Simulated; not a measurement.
# Si4Ce4Co4, RPBE: a self-consistent calculation at fixed positions

Program: an electronic-structure code (development build), plane waves with its own PAW datasets. The cell is a known structure type with other elements put in, at an estimated volume. It was generated, and needn't be a real material.

## Input

Lengths are in Å, energies in eV and positions fractional. Keys for the starting density, mixing and convergence are left out.

```yaml
crystal:
  lattice:
    - [6.197538, 0.0, 0.0]
    - [0.0, 6.197538, 0.0]
    - [0.0, 0.0, 6.197538]
  atoms:
    - { symbol: Si, position: [0.9089, 0.9089, 0.9089] }
    - { symbol: Si, position: [0.5911, 0.0911, 0.4089] }
    - { symbol: Si, position: [0.4089, 0.5911, 0.0911] }
    - { symbol: Si, position: [0.0911, 0.4089, 0.5911] }
    - { symbol: Ce, position: [0.6183, 0.6183, 0.6183] }
    - { symbol: Ce, position: [0.8817, 0.3817, 0.1183] }
    - { symbol: Ce, position: [0.1183, 0.8817, 0.3817] }
    - { symbol: Ce, position: [0.3817, 0.1183, 0.8817] }
    - { symbol: Co, position: [0.32816, 0.32816, 0.32816] }
    - { symbol: Co, position: [0.17184, 0.67184, 0.82816] }
    - { symbol: Co, position: [0.82816, 0.17184, 0.67184] }
    - { symbol: Co, position: [0.67184, 0.82816, 0.17184] }
kpoints:
  mp_grid: { grid: [3, 3, 3], shift: [0.0, 0.0, 0.0] }
magnetization:
  spin_polarized: false
scf:
  occupations: { method: fermi_dirac }
  lower_state_search: "off"
hamiltonian:
  pseudopotentials: { kind: paw }
  xc: rpbe
basis:
  ecutwfc: 420
```

## Result

- Free energy: -49428.4195 eV per cell, -4119.0350 eV per atom (its zero depends on the PAW datasets)
- Energy extrapolated to zero smearing: -49427.9990 eV per cell
- Valence electrons: 132
- k-points at the start of the run: 4
- Spin: not polarised

Electrons near each atom are the smooth valence density's integral over a sphere (radii in Å: Si 1.40, Ce 1.40, Co 1.39). The spheres may overlap, only waves up to 11 Å⁻¹ are summed, and the values aren't ionic charges.

| Atom | Electrons |
|---|---|
| Si 1 | 3.64 |
| Si 2 | 3.64 |
| Si 3 | 3.64 |
| Si 4 | 3.64 |
| Ce 5 | 9.32 |
| Ce 6 | 9.32 |
| Ce 7 | 9.32 |
| Ce 8 | 9.32 |
| Co 9 | 16.94 |
| Co 10 | 16.94 |
| Co 11 | 16.94 |
| Co 12 | 16.94 |

Long-wave Fourier components of the smooth valence density, as the integral over the cell of the density times exp(-iG·r), in electrons:

| h k l | d, Å | Re | Im |
|---|---|---|---|
| 0 1 1 | 4.382 | 0.00 | 13.9 |
| 0 1 -1 | 4.382 | 0.00 | 13.9 |
| 1 0 1 | 4.382 | 0.00 | 13.9 |
| 1 0 -1 | 4.382 | 0.00 | -13.9 |
| 1 1 0 | 4.382 | 0.00 | 13.9 |
| 1 -1 0 | 4.382 | 0.00 | 13.9 |
| 1 1 1 | 3.578 | -11.1 | 29.2 |
| 1 1 -1 | 3.578 | -11.1 | -29.2 |
| 1 -1 1 | 3.578 | -11.1 | -29.2 |
| 1 -1 -1 | 3.578 | -11.1 | 29.2 |
| 0 0 2 | 3.099 | -25.0 | 0.00 |
| 0 2 0 | 3.099 | -25.0 | 0.00 |
| 2 0 0 | 3.099 | -25.0 | 0.00 |
| 0 1 2 | 2.772 | 0.00 | -4.83 |

This state isn't known to be the ground state. Spin polarisation was switched off, and a magnetic state may lie much lower.
